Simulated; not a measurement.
# Fe2O4Ag2, r2SCAN: a self-consistent calculation at fixed positions

Program: an electronic-structure code (development build), plane waves with its own PAW datasets. The cell matches entry 2105341 of the Crystallography Open Database, at 1.001 times its volume per atom.

## Input

Lengths are in Å, energies in eV and positions fractional. Keys for the starting density, mixing and convergence are left out.

```yaml
crystal:
  lattice:
    - [3.0396791, 0.0, 0.0]
    - [-1.51983955, 2.63243812, 0.0]
    - [0.0, 0.0, 12.3977698]
  atoms:
    - { symbol: Fe, position: [0.0, 0.0, 0.0], spin: 4.0 }
    - { symbol: Fe, position: [0.0, 0.0, 0.5], spin: -4.0 }
    - { symbol: O, position: [0.3333, 0.6667, 0.0833] }
    - { symbol: O, position: [0.6666, 0.3333, 0.5833] }
    - { symbol: O, position: [0.3333, 0.6667, 0.4167] }
    - { symbol: O, position: [0.6667, 0.3334, 0.9167] }
    - { symbol: Ag, position: [0.3333, 0.6667, 0.25] }
    - { symbol: Ag, position: [0.6666, 0.3333, 0.75] }
kpoints:
  mp_grid: { grid: [7, 7, 2], shift: [0.0, 0.0, 0.0] }
magnetization:
  spin_polarized: true
scf:
  occupations: { method: fermi_dirac }
hamiltonian:
  pseudopotentials: { kind: paw }
  xc: r2scan
basis:
  ecutwfc: 500
```

## Result

- Free energy: -26452.4670 eV per cell, -3306.5584 eV per atom (its zero depends on the PAW datasets)
- Energy extrapolated to zero smearing: -26452.4644 eV per cell
- Valence electrons: 94
- k-points at the start of the run: 50
- Spin: collinear
- Total spin moment of the cell: about 0.0 μB

Electrons near each atom are the smooth valence density's integral over a sphere (radii in Å: Fe 1.40, O 0.95, Ag 1.40). The spheres may overlap, only waves up to 11 Å⁻¹ are summed, and the values aren't ionic charges. The spin moments are the program's own, from other spheres that don't overlap.

| Atom | Electrons | Spin moment, μB |
|---|---|---|
| Fe 1 | 15.70 | 3.94 |
| Fe 2 | 15.70 | -3.94 |
| O 3 | 5.74 | 0.32 |
| O 4 | 5.74 | -0.32 |
| O 5 | 5.74 | -0.32 |
| O 6 | 5.74 | 0.32 |
| Ag 7 | 18.15 | 0.00 |
| Ag 8 | 18.15 | 0.00 |

Long-wave Fourier components of the smooth valence density, as its integral over the cell times exp(-iG·r), in electrons:

| h k l | d, Å | Re | Im |
|---|---|---|---|
| 0 0 2 | 6.199 | 6.00 | 0.00 |
| 0 0 4 | 3.099 | 39.5 | 0.00 |
| 1 0 0 | 2.632 | 1.12 | 0.00 |
| 1 -1 0 | 2.632 | 1.12 | -0.01 |
| 0 1 0 | 2.632 | 1.13 | 0.00 |
| 1 0 1 | 2.575 | -26.2 | -0.01 |
| 1 0 -1 | 2.575 | 26.2 | 0.01 |
| 1 -1 1 | 2.575 | 26.2 | 0.01 |
| 1 -1 -1 | 2.575 | -26.2 | -0.01 |
| 0 1 1 | 2.575 | 26.2 | 0.00 |
| 0 1 -1 | 2.575 | -26.2 | 0.00 |
| 1 0 2 | 2.423 | 26.3 | 0.00 |
| 1 0 -2 | 2.423 | 26.3 | 0.00 |
| 1 -1 2 | 2.423 | 26.3 | 0.00 |

This state isn't known to be the ground state.
